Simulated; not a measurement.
# Cl4Bi2ZnAgS2, PBE: a self-consistent calculation at fixed positions

Program: an electronic-structure code (development build), plane waves with its own PAW datasets. The cell is a crystal's, with a point defect. It was generated, and needn't be a real material.

## Input

Lengths are in Å, energies in eV and positions fractional. Keys for the starting density, mixing and convergence are left out.

```yaml
crystal:
  lattice:
    - [3.862686, 0.030496, 0.026979]
    - [1.878691, -6.688899, 0.007916]
    - [-0.059951, -0.007174, -8.684856]
  atoms:
    - { symbol: Cl, position: [0.351551, 0.314523, 0.416237] }
    - { symbol: Cl, position: [0.702389, 0.700941, 0.936394] }
    - { symbol: Cl, position: [0.672796, 0.690549, 0.550863] }
    - { symbol: Cl, position: [0.333125, 0.304479, 0.084519] }
    - { symbol: Bi, position: [0.302907, 0.43915, 0.754716] }
    - { symbol: Bi, position: [0.724276, 0.562418, 0.259166] }
    - { symbol: Zn, position: [0.992047, 0.985659, 0.502777] }
    - { symbol: Ag, position: [0.987589, 0.990668, 0.986232] }
    - { symbol: S, position: [0.899362, 0.159221, 0.733278] }
    - { symbol: S, position: [0.09791, 0.819356, 0.245166] }
kpoints:
  mp_grid: { grid: [5, 3, 2], shift: [0.0, 0.0, 0.5] }
magnetization:
  spin_polarized: false
scf:
  occupations: { method: cold, width: 0.0129 }
  lower_state_search: "off"
hamiltonian:
  pseudopotentials: { kind: paw }
  xc: pbe
total_charge: -1
basis:
  ecutwfc: 420
```

## Result

- Free energy: -41819.8837 eV per cell, -4181.9884 eV per atom (its zero depends on the PAW datasets)
- Energy extrapolated to zero smearing: -41819.8837 eV per cell
- Valence electrons: 102
- k-points at the start of the run: 15
- Spin: not polarised

Electrons near each atom are the smooth valence density's integral over a sphere (radii in Å: Cl 1.28, Bi 1.40, Zn 1.40, Ag 1.40, S 1.32). The spheres may overlap, only waves up to 11 Å⁻¹ are summed, and the values aren't ionic charges.

| Atom | Electrons |
|---|---|
| Cl 1 | 6.26 |
| Cl 2 | 6.26 |
| Cl 3 | 6.26 |
| Cl 4 | 6.24 |
| Bi 5 | 12.72 |
| Bi 6 | 12.74 |
| Zn 7 | 11.15 |
| Ag 8 | 18.05 |
| S 9 | 5.41 |
| S 10 | 5.45 |

Long-wave Fourier components of the smooth valence density, as its integral over the cell times exp(-iG·r), in electrons:

| h k l | d, Å | Re | Im |
|---|---|---|---|
| 0 0 1 | 8.684 | 5.60 | -0.21 |
| 0 1 0 | 6.704 | 0.90 | 2.52 |
| 0 1 1 | 5.310 | 14.5 | 2.84 |
| 0 1 -1 | 5.303 | -1.11 | -2.75 |
| 0 0 2 | 4.342 | 8.47 | 3.64 |
| 1 0 0 | 3.727 | 16.4 | 2.71 |
| 1 1 0 | 3.696 | 15.4 | 5.37 |
| 0 1 2 | 3.647 | 31.9 | 3.41 |
| 0 1 -2 | 3.642 | 34.8 | 3.55 |
| 1 0 -1 | 3.442 | -1.54 | -1.45 |
| 1 1 -1 | 3.417 | 13.1 | -1.38 |
| 1 0 1 | 3.408 | 12.6 | 0.62 |
| 1 1 1 | 3.385 | -6.10 | 5.24 |
| 0 2 0 | 3.352 | 19.2 | 3.10 |

This state isn't known to be the ground state.
